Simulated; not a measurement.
# S2Au2Se2, r2SCAN: a self-consistent calculation at fixed positions

Program: an electronic-structure code (development build), plane waves with its own PAW datasets. The cell is a known structure type with other elements put in, at an estimated volume. It was generated, and needn't be a real material.

## Input

Lengths are in Å, energies in eV and positions fractional. Keys for the starting density, mixing and convergence are left out.

```yaml
crystal:
  lattice:
    - [3.020681, 3.694067, 0.0]
    - [3.020681, -3.694067, 0.0]
    - [0.0, 0.0, -6.002233]
  atoms:
    - { symbol: S, position: [0.3753, 0.6247, 0.75] }
    - { symbol: S, position: [0.6247, 0.3753, 0.25] }
    - { symbol: Au, position: [0.0, 0.0, 0.0] }
    - { symbol: Au, position: [0.0, 0.0, 0.5] }
    - { symbol: Se, position: [0.8, 0.2, 0.75] }
    - { symbol: Se, position: [0.2, 0.8, 0.25] }
kpoints:
  mp_grid: { grid: [4, 4, 3], shift: [0.0, 0.0, 0.5] }
magnetization:
  spin_polarized: false
scf:
  occupations: { method: fermi_dirac }
  lower_state_search: "off"
hamiltonian:
  pseudopotentials: { kind: paw }
  xc: r2scan
total_charge: -1
basis:
  ecutwfc: 500
```

## Result

- Free energy: -39077.6503 eV per cell, -6512.9417 eV per atom (its zero depends on the PAW datasets)
- Energy extrapolated to zero smearing: -39077.5548 eV per cell
- Valence electrons: 83
- k-points at the start of the run: 14
- Spin: not polarised

Electrons near each atom are the smooth valence density's integral over a sphere (radii in Å: S 1.32, Au 1.40, Se 1.40). The spheres may overlap, only waves up to 11 Å⁻¹ are summed, and the values aren't ionic charges.

| Atom | Electrons |
|---|---|
| S 1 | 5.02 |
| S 2 | 5.02 |
| Au 3 | 18.57 |
| Au 4 | 18.57 |
| Se 5 | 15.99 |
| Se 6 | 15.99 |

Long-wave Fourier components of the smooth valence density, as its integral over the cell times exp(-iG·r), in electrons:

| h k l | d, Å | Re | Im |
|---|---|---|---|
| 0 1 0 | 4.677 | 32.8 | 0.00 |
| 1 0 0 | 4.677 | 32.8 | 0.00 |
| 1 -1 0 | 3.694 | 7.62 | 0.00 |
| 0 1 1 | 3.689 | 18.2 | 0.00 |
| 0 1 -1 | 3.689 | -18.2 | 0.00 |
| 1 0 1 | 3.689 | -18.2 | 0.00 |
| 1 0 -1 | 3.689 | 18.2 | 0.00 |
| 1 -1 1 | 3.146 | -18.7 | 0.00 |
| 1 -1 -1 | 3.146 | 18.7 | 0.00 |
| 1 1 0 | 3.021 | 50.7 | 0.00 |
| 0 0 2 | 3.001 | -3.32 | 0.00 |
| 0 1 2 | 2.526 | 16.3 | 0.00 |
| 0 1 -2 | 2.526 | 16.3 | 0.00 |
| 1 0 2 | 2.526 | 16.3 | 0.00 |

This state isn't known to be the ground state.
